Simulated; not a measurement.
# Ga4H4Sr2, PBE: a self-consistent calculation at fixed positions

Program: an electronic-structure code (development build), plane waves with its own PAW datasets. The cell is a crystal's, with a point defect. It was generated, and needn't be a real material.

## Input

Lengths are in Å, energies in eV and positions fractional. Keys for the starting density, mixing and convergence are left out.

```yaml
crystal:
  lattice:
    - [7.137388, 4.443376, 0.074865]
    - [-2.07321, 3.913508, -0.006927]
    - [0.042668, 0.016289, 4.933955]
  atoms:
    - { symbol: Ga, position: [0.161374, 0.505654, 0.08461] }
    - { symbol: H, position: [0.659507, 0.98023, 0.121408] }
    - { symbol: H, position: [0.328731, 0.009767, 0.906482] }
    - { symbol: H, position: [0.828398, 0.490799, 0.906387] }
    - { symbol: Ga, position: [0.170506, 0.481765, 0.462992] }
    - { symbol: H, position: [0.664516, 0.997861, 0.45665] }
    - { symbol: Ga, position: [0.338728, 0.994827, 0.5254] }
    - { symbol: Ga, position: [0.826484, 0.483315, 0.535102] }
    - { symbol: Sr, position: [0.999833, 0.034701, 0.997308] }
    - { symbol: Sr, position: [0.495611, 0.492811, 0.993172] }
kpoints:
  mp_grid: { grid: [2, 4, 4], shift: [0.0, 0.0, 0.0] }
magnetization:
  spin_polarized: false
scf:
  occupations: { method: fermi_dirac }
  lower_state_search: "off"
hamiltonian:
  pseudopotentials: { kind: paw }
  xc: pbe
basis:
  ecutwfc: 420
```

## Result

- Free energy: -22279.2936 eV per cell, -2227.9294 eV per atom (its zero depends on the PAW datasets)
- Energy extrapolated to zero smearing: -22279.2385 eV per cell
- Valence electrons: 76
- k-points at the start of the run: 20
- Spin: not polarised

Electrons near each atom are the smooth valence density's integral over a sphere (radii in Å: Ga 1.40, H 0.66, Sr 1.40). The spheres may overlap, only waves up to 11 Å⁻¹ are summed, and the values aren't ionic charges.

| Atom | Electrons |
|---|---|
| Ga 1 | 12.76 |
| H 2 | 0.57 |
| H 3 | 0.61 |
| H 4 | 0.63 |
| Ga 5 | 12.67 |
| H 6 | 0.46 |
| Ga 7 | 11.89 |
| Ga 8 | 11.74 |
| Sr 9 | 8.16 |
| Sr 10 | 8.00 |

Long-wave Fourier components of the smooth valence density, as its integral over the cell times exp(-iG·r), in electrons:

| h k l | d, Å | Re | Im |
|---|---|---|---|
| 1 0 0 | 8.386 | 10.5 | -19.3 |
| 0 0 1 | 4.933 | -7.55 | -3.56 |
| 0 1 0 | 4.418 | -19.8 | -3.31 |
| 1 0 1 | 4.286 | -5.96 | -2.87 |
| 1 0 -1 | 4.219 | 7.42 | 4.32 |
| 2 0 0 | 4.193 | -10.2 | -0.10 |
| 1 1 0 | 4.026 | -10.0 | -2.05 |
| 1 -1 0 | 3.801 | -10.9 | 2.29 |
| 0 1 -1 | 3.298 | 0.36 | -5.02 |
| 0 1 1 | 3.285 | 0.81 | 6.34 |
| 2 0 1 | 3.224 | 9.60 | -12.4 |
| 2 0 -1 | 3.167 | 30.2 | -15.5 |
| 2 1 0 | 3.153 | 9.72 | 14.9 |
| 1 1 1 | 3.127 | 28.3 | 16.4 |

This state isn't known to be the ground state.
